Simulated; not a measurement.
# In2Se4Tl2F8Ag2Na2, PBE: a self-consistent calculation at fixed positions

Program: an electronic-structure code (development build), plane waves with its own PAW datasets. The cell is a stack of two films. It was generated, and needn't be a real material.

## Input

Lengths are in Å, energies in eV and positions fractional. Keys for the starting density, mixing and convergence are left out.

```yaml
crystal:
  lattice:
    - [6.10807, -0.006847, -0.001002]
    - [2.261392, 6.198145, -0.004133]
    - [-0.001753, -0.006481, 10.637764]
  atoms:
    - { symbol: In, position: [0.879097, 0.214957, 0.156786] }
    - { symbol: In, position: [0.152762, 0.35719, 0.402439] }
    - { symbol: Se, position: [0.492565, 0.411442, 0.449365] }
    - { symbol: Se, position: [0.930538, 0.571096, 0.169299] }
    - { symbol: Se, position: [0.508208, 0.150147, 0.075814] }
    - { symbol: Se, position: [0.077049, 0.998313, 0.359732] }
    - { symbol: Tl, position: [0.578118, 0.914688, 0.42991] }
    - { symbol: Tl, position: [0.405662, 0.683012, 0.142405] }
    - { symbol: F, position: [0.86406, 0.570681, 0.761824] }
    - { symbol: F, position: [0.970739, 0.78454, 0.954949] }
    - { symbol: F, position: [0.625339, 0.424917, 0.625196] }
    - { symbol: F, position: [0.380395, 0.630448, 0.801005] }
    - { symbol: F, position: [0.180909, 0.029076, 0.728585] }
    - { symbol: F, position: [0.198282, 0.259534, 0.947505] }
    - { symbol: F, position: [0.773534, 0.180443, 0.862283] }
    - { symbol: F, position: [0.687952, 0.993507, 0.667376] }
    - { symbol: Ag, position: [0.650963, 0.71458, 0.614726] }
    - { symbol: Ag, position: [0.070944, 0.908535, 0.847415] }
    - { symbol: Na, position: [0.733692, 0.565292, 0.921104] }
    - { symbol: Na, position: [0.420336, 0.291651, 0.753057] }
kpoints:
  mp_grid: { grid: [3, 3, 2], shift: [0.0, 0.5, 0.5] }
magnetization:
  spin_polarized: false
scf:
  occupations: { method: fermi_dirac }
  lower_state_search: "off"
hamiltonian:
  pseudopotentials: { kind: paw }
  xc: pbe
basis:
  ecutwfc: 420
```

## Result

- Free energy: -80573.8506 eV per cell, -4028.6925 eV per atom (its zero depends on the PAW datasets)
- Energy extrapolated to zero smearing: -80573.7059 eV per cell
- Valence electrons: 228
- k-points at the start of the run: 9
- Spin: not polarised

Electrons near each atom are the smooth valence density's integral over a sphere (radii in Å: In 1.40, Se 1.40, Tl 1.40, F 0.96, Ag 1.40, Na 1.40). The spheres may overlap, only waves up to 11 Å⁻¹ are summed, and the values aren't ionic charges.

| Atom | Electrons |
|---|---|
| In 1 | 11.49 |
| In 2 | 11.54 |
| Se 3 | 15.11 |
| Se 4 | 14.97 |
| Se 5 | 14.76 |
| Se 6 | 14.97 |
| Tl 7 | 11.38 |
| Tl 8 | 11.18 |
| F 9 | 6.72 |
| F 10 | 6.93 |
| F 11 | 6.71 |
| F 12 | 6.64 |
| F 13 | 6.79 |
| F 14 | 6.59 |
| F 15 | 6.63 |
| F 16 | 6.67 |
| Ag 17 | 18.49 |
| Ag 18 | 19.42 |
| Na 19 | 8.66 |
| Na 20 | 8.36 |

Long-wave Fourier components of the smooth valence density, as its integral over the cell times exp(-iG·r), in electrons:

| h k l | d, Å | Re | Im |
|---|---|---|---|
| 0 0 1 | 10.638 | 5.76 | 11.1 |
| 0 1 0 | 6.201 | -0.49 | 1.79 |
| 1 0 0 | 5.740 | -4.91 | 14.5 |
| 0 1 -1 | 5.360 | 21.3 | -7.55 |
| 0 1 1 | 5.354 | -12.5 | 2.49 |
| 0 0 2 | 5.319 | -6.11 | 7.83 |
| 1 1 0 | 5.188 | 5.69 | -6.36 |
| 1 0 1 | 5.052 | 16.8 | -13.1 |
| 1 0 -1 | 5.052 | 37.9 | 7.38 |
| 1 1 -1 | 4.665 | 7.23 | 0.53 |
| 1 1 1 | 4.661 | 6.24 | 17.1 |
| 0 1 -2 | 4.040 | -11.6 | -27.3 |
| 0 1 2 | 4.035 | 4.19 | 11.0 |
| 1 0 2 | 3.902 | 9.94 | 37.3 |

This state isn't known to be the ground state.
